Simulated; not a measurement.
# Mn2C4S8, r2SCAN: a self-consistent calculation at fixed positions

Program: an electronic-structure code (development build), plane waves with its own PAW datasets. The cell is a known structure type with other elements put in, at an estimated volume. It was generated, and needn't be a real material.

## Input

Lengths are in Å, energies in eV and positions fractional. Keys for the starting density, mixing and convergence are left out.

```yaml
crystal:
  lattice:
    - [0.0, 4.825596, 4.825596]
    - [4.825596, 0.0, 4.825596]
    - [4.825596, 4.825596, 0.0]
  atoms:
    - { symbol: Mn, position: [0.0, 0.0, 0.0] }
    - { symbol: Mn, position: [0.25, 0.25, 0.25] }
    - { symbol: C, position: [0.625, 0.625, 0.625] }
    - { symbol: C, position: [0.125, 0.625, 0.625] }
    - { symbol: C, position: [0.625, 0.625, 0.125] }
    - { symbol: C, position: [0.625, 0.125, 0.625] }
    - { symbol: S, position: [0.3842, 0.3842, 0.3842] }
    - { symbol: S, position: [0.4026, 0.8658, 0.8658] }
    - { symbol: S, position: [0.3842, 0.3842, 0.8474] }
    - { symbol: S, position: [0.8658, 0.4026, 0.8658] }
    - { symbol: S, position: [0.8474, 0.3842, 0.3842] }
    - { symbol: S, position: [0.8658, 0.8658, 0.8658] }
    - { symbol: S, position: [0.3842, 0.8474, 0.3842] }
    - { symbol: S, position: [0.8658, 0.8658, 0.4026] }
kpoints:
  mp_grid: { grid: [3, 3, 3], shift: [0.0, 0.0, 0.0] }
magnetization:
  spin_polarized: false
scf:
  occupations: { method: fermi_dirac, width: 0.017 }
  lower_state_search: "off"
hamiltonian:
  pseudopotentials: { kind: paw }
  xc: r2scan
basis:
  ecutwfc: 500
```

## Result

- Free energy: -16041.7583 eV per cell, -1145.8399 eV per atom (its zero depends on the PAW datasets)
- Energy extrapolated to zero smearing: -16041.7561 eV per cell
- Valence electrons: 94
- k-points at the start of the run: 4
- Spin: not polarised

Electrons near each atom are the smooth valence density's integral over a sphere (radii in Å: Mn 1.40, C 1.06, S 1.32). The spheres may overlap, only waves up to 11 Å⁻¹ are summed, and the values aren't ionic charges.

| Atom | Electrons |
|---|---|
| Mn 1 | 14.74 |
| Mn 2 | 14.74 |
| C 3 | 3.18 |
| C 4 | 3.18 |
| C 5 | 3.18 |
| C 6 | 3.18 |
| S 7 | 5.21 |
| S 8 | 5.21 |
| S 9 | 5.21 |
| S 10 | 5.21 |
| S 11 | 5.21 |
| S 12 | 5.21 |
| S 13 | 5.21 |
| S 14 | 5.21 |

Long-wave Fourier components of the smooth valence density, as its integral over the cell times exp(-iG·r), in electrons:

| h k l | d, Å | Re | Im |
|---|---|---|---|
| 0 0 1 | 5.572 | 6.32 | -6.32 |
| 0 1 0 | 5.572 | 6.32 | -6.32 |
| 1 0 0 | 5.572 | 6.32 | -6.32 |
| 1 1 1 | 5.572 | 6.32 | 6.32 |
| 0 1 -1 | 3.412 | 22.5 | 0.00 |
| 1 0 -1 | 3.412 | 22.5 | 0.00 |
| 1 1 2 | 3.412 | 22.5 | 0.00 |
| 1 2 1 | 3.412 | 22.5 | 0.00 |
| 1 -1 0 | 3.412 | 22.5 | 0.00 |
| 2 1 1 | 3.412 | 22.5 | 0.00 |
| 0 1 2 | 2.910 | 12.7 | 12.7 |
| 0 2 1 | 2.910 | 12.7 | 12.7 |
| 1 0 2 | 2.910 | 12.7 | 12.7 |
| 1 1 -1 | 2.910 | 12.7 | -12.7 |

This state isn't known to be the ground state.
